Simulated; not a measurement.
# As4Te6, a composed functional: a self-consistent calculation at fixed positions

Program: an electronic-structure code (development build), plane waves with its own PAW datasets. The cell is a slab in vacuum. It was generated, and needn't be a real material.

## Input

Lengths are in Å, energies in eV and positions fractional. Keys for the starting density, mixing and convergence are left out.

```yaml
crystal:
  lattice:
    - [7.379545, 0.0, 0.0]
    - [0.851729, 9.74894, 0.0]
    - [0.0, 0.0, 11.23614]
  atoms:
    - { symbol: As, position: [0.195512, 0.592828, 0.059386] }
    - { symbol: As, position: [0.674384, 0.450151, 0.303518] }
    - { symbol: As, position: [0.272208, 0.878069, 0.250197] }
    - { symbol: As, position: [0.52019, 0.145535, 0.107769] }
    - { symbol: Te, position: [0.981179, 0.728791, 0.195811] }
    - { symbol: Te, position: [0.891323, 0.305311, 0.148511] }
    - { symbol: Te, position: [0.523522, 0.647612, 0.085358] }
    - { symbol: Te, position: [0.378203, 0.34372, 0.274797] }
    - { symbol: Te, position: [0.639192, 0.988435, 0.290553] }
    - { symbol: Te, position: [0.221928, 0.070605, 0.056869] }
kpoints:
  mp_grid: { grid: [3, 2, 1], shift: [0.5, 0.5, 0.0] }
magnetization:
  spin_polarized: false
scf:
  occupations: { method: methfessel_paxton, width: 0.2174 }
  lower_state_search: "off"
hamiltonian:
  pseudopotentials: { kind: paw }
  xc: { exchange: { slater: 0.76, pbe: 0.24 }, correlation: pbesol }
basis:
  ecutwfc: 420
```

## Result

- Free energy: -60051.1499 eV per cell, -6005.1150 eV per atom (its zero depends on the PAW datasets)
- Energy extrapolated to zero smearing: -60051.1489 eV per cell
- Valence electrons: 156
- k-points at the start of the run: 3
- Spin: not polarised

Electrons near each atom are the smooth valence density's integral over a sphere (radii in Å: As 1.40, Te 1.40). The spheres may overlap, only waves up to 11 Å⁻¹ are summed, and the values aren't ionic charges.

| Atom | Electrons |
|---|---|
| As 1 | 13.88 |
| As 2 | 13.80 |
| As 3 | 13.58 |
| As 4 | 13.91 |
| Te 5 | 14.05 |
| Te 6 | 13.94 |
| Te 7 | 13.97 |
| Te 8 | 14.02 |
| Te 9 | 13.97 |
| Te 10 | 14.06 |

Long-wave Fourier components of the smooth valence density, as its integral over the cell times exp(-iG·r), in electrons:

| h k l | d, Å | Re | Im |
|---|---|---|---|
| 0 0 1 | 11.236 | 55.4 | -112 |
| 0 1 0 | 9.749 | -2.46 | -3.05 |
| 0 1 1 | 7.364 | -4.23 | 3.47 |
| 0 1 -1 | 7.364 | 2.01 | 1.50 |
| 1 0 0 | 7.351 | -23.1 | -12.7 |
| 1 0 1 | 6.152 | 1.31 | -3.45 |
| 1 0 -1 | 6.152 | 1.00 | -38.0 |
| 1 1 0 | 6.132 | 5.76 | 2.66 |
| 1 -1 0 | 5.638 | -17.1 | -22.3 |
| 0 0 2 | 5.618 | -33.2 | -44.7 |
| 1 1 1 | 5.383 | 7.32 | -10.5 |
| 1 1 -1 | 5.383 | -5.04 | -1.63 |
| 1 -1 1 | 5.040 | -29.8 | 13.7 |
| 1 -1 -1 | 5.040 | 11.9 | -14.2 |

This state isn't known to be the ground state.
